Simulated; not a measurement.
# Pd2Ca, a composed functional: a self-consistent calculation at fixed positions

Program: an electronic-structure code (development build), plane waves with its own PAW datasets. The cell is a slab in vacuum. It was generated, and needn't be a real material.

## Input

Lengths are in Å, energies in eV and positions fractional. Keys for the starting density, mixing and convergence are left out.

```yaml
crystal:
  lattice:
    - [4.141322, 0.0, 0.0]
    - [0.092025, -4.182363, 0.0]
    - [0.0, 0.0, 17.833824]
  atoms:
    - { symbol: Pd, position: [0.541515, 0.899594, 0.0677] }
    - { symbol: Pd, position: [0.096379, 0.363925, 0.060271] }
    - { symbol: Ca, position: [0.740444, 0.427665, 0.219324] }
kpoints:
  mp_grid: { grid: [4, 4, 1], shift: [0.0, 0.5, 0.0] }
magnetization:
  spin_polarized: false
scf:
  occupations: { method: fermi_dirac }
  lower_state_search: "off"
hamiltonian:
  pseudopotentials: { kind: paw }
  xc: { exchange: { b88: 0.49, pbe: 0.51 }, correlation: pbe }
basis:
  ecutwfc: 420
```

## Result

- Free energy: -15779.8529 eV per cell, -5259.9510 eV per atom (its zero depends on the PAW datasets)
- Energy extrapolated to zero smearing: -15779.7857 eV per cell
- Valence electrons: 46
- k-points at the start of the run: 8
- Spin: not polarised

Electrons near each atom are the smooth valence density's integral over a sphere (radii in Å: Pd 1.40, Ca 1.40). The spheres may overlap, only waves up to 11 Å⁻¹ are summed, and the values aren't ionic charges.

| Atom | Electrons |
|---|---|
| Pd 1 | 16.95 |
| Pd 2 | 16.96 |
| Ca 3 | 8.24 |

Long-wave Fourier components of the smooth valence density, as its integral over the cell times exp(-iG·r), in electrons:

| h k l | d, Å | Re | Im |
|---|---|---|---|
| 0 0 1 | 17.834 | 34.6 | -23.4 |
| 0 0 2 | 8.917 | 15.3 | -28.1 |
| 0 0 3 | 5.945 | 6.74 | -23.1 |
| 0 0 4 | 4.458 | 3.74 | -24.0 |
| 0 1 0 | 4.182 | -3.96 | -5.34 |
| 1 0 0 | 4.140 | -2.45 | 2.37 |
| 0 1 1 | 4.072 | -2.82 | 1.76 |
| 0 1 -1 | 4.072 | 4.00 | -7.54 |
| 1 0 1 | 4.033 | 3.40 | -1.07 |
| 1 0 -1 | 4.033 | -6.80 | -4.52 |
| 0 1 2 | 3.787 | 4.00 | 0.58 |
| 0 1 -2 | 3.787 | 8.26 | 0.35 |
| 1 0 2 | 3.755 | -0.37 | -6.91 |
| 1 0 -2 | 3.755 | 0.03 | -11.5 |

This state isn't known to be the ground state.
